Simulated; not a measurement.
# C5N2F6, PBE: a self-consistent calculation at fixed positions

Program: an electronic-structure code (development build), plane waves with its own PAW datasets. The system is an isolated atom, molecule or cluster in a periodic box.

## Input

Lengths are in Å, energies in eV and positions fractional. Keys for the starting density, mixing and convergence are left out.

```yaml
crystal:
  lattice:
    - [15.675803, 0.0, 0.0]
    - [0.0, 17.091441, 0.0]
    - [0.0, 0.0, 16.755517]
  atoms:
    - { symbol: C, position: [0.460707942, 0.580260661, 0.472465812] }
    - { symbol: C, position: [0.410955121, 0.556256857, 0.405898061] }
    - { symbol: "N", position: [0.404188059, 0.47670399, 0.389455552] }
    - { symbol: C, position: [0.440022962, 0.424380392, 0.435784169] }
    - { symbol: "N", position: [0.484661557, 0.441894161, 0.501115768] }
    - { symbol: C, position: [0.495903067, 0.518026539, 0.523148925] }
    - { symbol: C, position: [0.544247645, 0.544415621, 0.594647007] }
    - { symbol: F, position: [0.469472722, 0.652292438, 0.491922728] }
    - { symbol: F, position: [0.379108062, 0.610656618, 0.354678612] }
    - { symbol: F, position: [0.434374928, 0.347707562, 0.414156098] }
    - { symbol: F, position: [0.508391045, 0.601879231, 0.632602009] }
    - { symbol: F, position: [0.620891938, 0.568049844, 0.574660521] }
    - { symbol: F, position: [0.548997456, 0.481278827, 0.645321388] }
kpoints:
  mp_grid: { grid: [1, 1, 1], shift: [0.0, 0.0, 0.0] }
magnetization:
  spin_polarized: false
scf:
  occupations: { method: fixed }
  lower_state_search: "off"
hamiltonian:
  pseudopotentials: { kind: paw }
  xc: pbe
basis:
  ecutwfc: 420
```

## Result

- Free energy: -6867.1178 eV per cell, -528.2398 eV per atom (its zero depends on the PAW datasets)
- Valence electrons: 72
- k-points at the start of the run: 1
- Spin: not polarised

Electrons near each atom are the smooth valence density's integral over a sphere (radii in Å: C 1.06, N 1.02, F 0.96). The spheres may overlap, only waves up to 11 Å⁻¹ are summed, and the values aren't ionic charges.

| Atom | Electrons |
|---|---|
| C 1 | 5.17 |
| C 2 | 4.93 |
| N 3 | 5.44 |
| C 4 | 5.34 |
| N 5 | 5.44 |
| C 6 | 4.75 |
| C 7 | 6.00 |
| F 8 | 6.90 |
| F 9 | 6.79 |
| F 10 | 6.80 |
| F 11 | 6.91 |
| F 12 | 6.89 |
| F 13 | 6.82 |

Long-wave Fourier components of the smooth valence density, as its integral over the cell times exp(-iG·r), in electrons:

| h k l | d, Å | Re | Im |
|---|---|---|---|
| 0 1 0 | 17.091 | -59.8 | 11.0 |
| 0 0 1 | 16.756 | -58.7 | -0.39 |
| 1 0 0 | 15.676 | -64.0 | -8.37 |
| 0 1 1 | 11.965 | 44.9 | -10.1 |
| 0 1 -1 | 11.965 | 51.9 | -6.96 |
| 1 1 0 | 11.553 | 52.6 | -3.74 |
| 1 -1 0 | 11.553 | 53.4 | 14.8 |
| 1 0 1 | 11.447 | 38.9 | 5.21 |
| 1 0 -1 | 11.447 | 66.0 | 7.75 |
| 1 1 1 | 9.511 | -26.9 | 3.55 |
| 1 1 -1 | 9.511 | -57.4 | 2.53 |
| 1 -1 1 | 9.511 | -36.6 | -6.53 |
| 1 -1 -1 | 9.511 | -51.8 | -16.5 |
| 0 2 0 | 8.546 | 31.1 | -17.2 |

This state isn't known to be the ground state.
